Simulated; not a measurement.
# S4CdAl2, PBE: a self-consistent calculation at fixed positions

Program: an electronic-structure code (development build), plane waves with its own PAW datasets. The cell is a slab in vacuum. It was generated, and needn't be a real material.

## Input

Lengths are in Å, energies in eV and positions fractional. Keys for the starting density, mixing and convergence are left out.

```yaml
crystal:
  lattice:
    - [5.446043, 0.0, 0.0]
    - [0.061445, 5.534869, 0.0]
    - [0.0, 0.0, 20.46648287]
  atoms:
    - { symbol: S, position: [0.534842, 0.552326, 0.46405321] }
    - { symbol: S, position: [0.080136, 0.57235, 0.59826439] }
    - { symbol: S, position: [0.017971, 0.074291, 0.46304886] }
    - { symbol: S, position: [0.572358, 0.10773, 0.59999018] }
    - { symbol: Cd, position: [0.818412, 0.841814, 0.53009333] }
    - { symbol: Al, position: [0.80801, 0.315088, 0.40000982] }
    - { symbol: Al, position: [0.341687, 0.363591, 0.52577979] }
kpoints:
  mp_grid: { grid: [4, 3, 1], shift: [0.0, 0.5, 0.0] }
magnetization:
  spin_polarized: false
scf:
  occupations: { method: fermi_dirac }
hamiltonian:
  pseudopotentials: { kind: paw }
  xc: pbe
basis:
  ecutwfc: 420
efield:
  axis: 3
  dipole_correction: true
```

## Result

- Free energy: -12937.7033 eV per cell, -1848.2433 eV per atom (its zero depends on the PAW datasets)
- Energy extrapolated to zero smearing: -12937.5983 eV per cell
- Valence electrons: 50
- k-points at the start of the run: 7
- Spin: not polarised

Electrons near each atom are the smooth valence density's integral over a sphere (radii in Å: S 1.32, Cd 1.40, Al 1.40). The spheres may overlap, only waves up to 11 Å⁻¹ are summed, and the values aren't ionic charges.

| Atom | Electrons |
|---|---|
| S 1 | 5.56 |
| S 2 | 5.15 |
| S 3 | 5.55 |
| S 4 | 5.14 |
| Cd 5 | 19.03 |
| Al 6 | 1.99 |
| Al 7 | 2.50 |

Long-wave Fourier components of the smooth valence density, as its integral over the cell times exp(-iG·r), in electrons:

| h k l | d, Å | Re | Im |
|---|---|---|---|
| 0 0 1 | 20.466 | -45.6 | 6.79 |
| 0 0 2 | 10.233 | 34.6 | -11.2 |
| 0 0 3 | 6.822 | -21.5 | 12.1 |
| 0 1 0 | 5.535 | 6.87 | 10.2 |
| 1 0 0 | 5.446 | 6.88 | 16.1 |
| 0 1 1 | 5.343 | -9.90 | -8.76 |
| 0 1 -1 | 5.343 | -3.93 | -12.2 |
| 1 0 1 | 5.263 | -8.29 | -14.8 |
| 1 0 -1 | 5.263 | -4.99 | -16.2 |
| 0 0 4 | 5.117 | 10.8 | -9.99 |
| 0 1 2 | 4.868 | 12.5 | 7.71 |
| 0 1 -2 | 4.868 | 1.39 | 14.1 |
| 1 0 2 | 4.807 | 9.63 | 12.1 |
| 1 0 -2 | 4.807 | 2.33 | 15.4 |

This state isn't known to be the ground state.
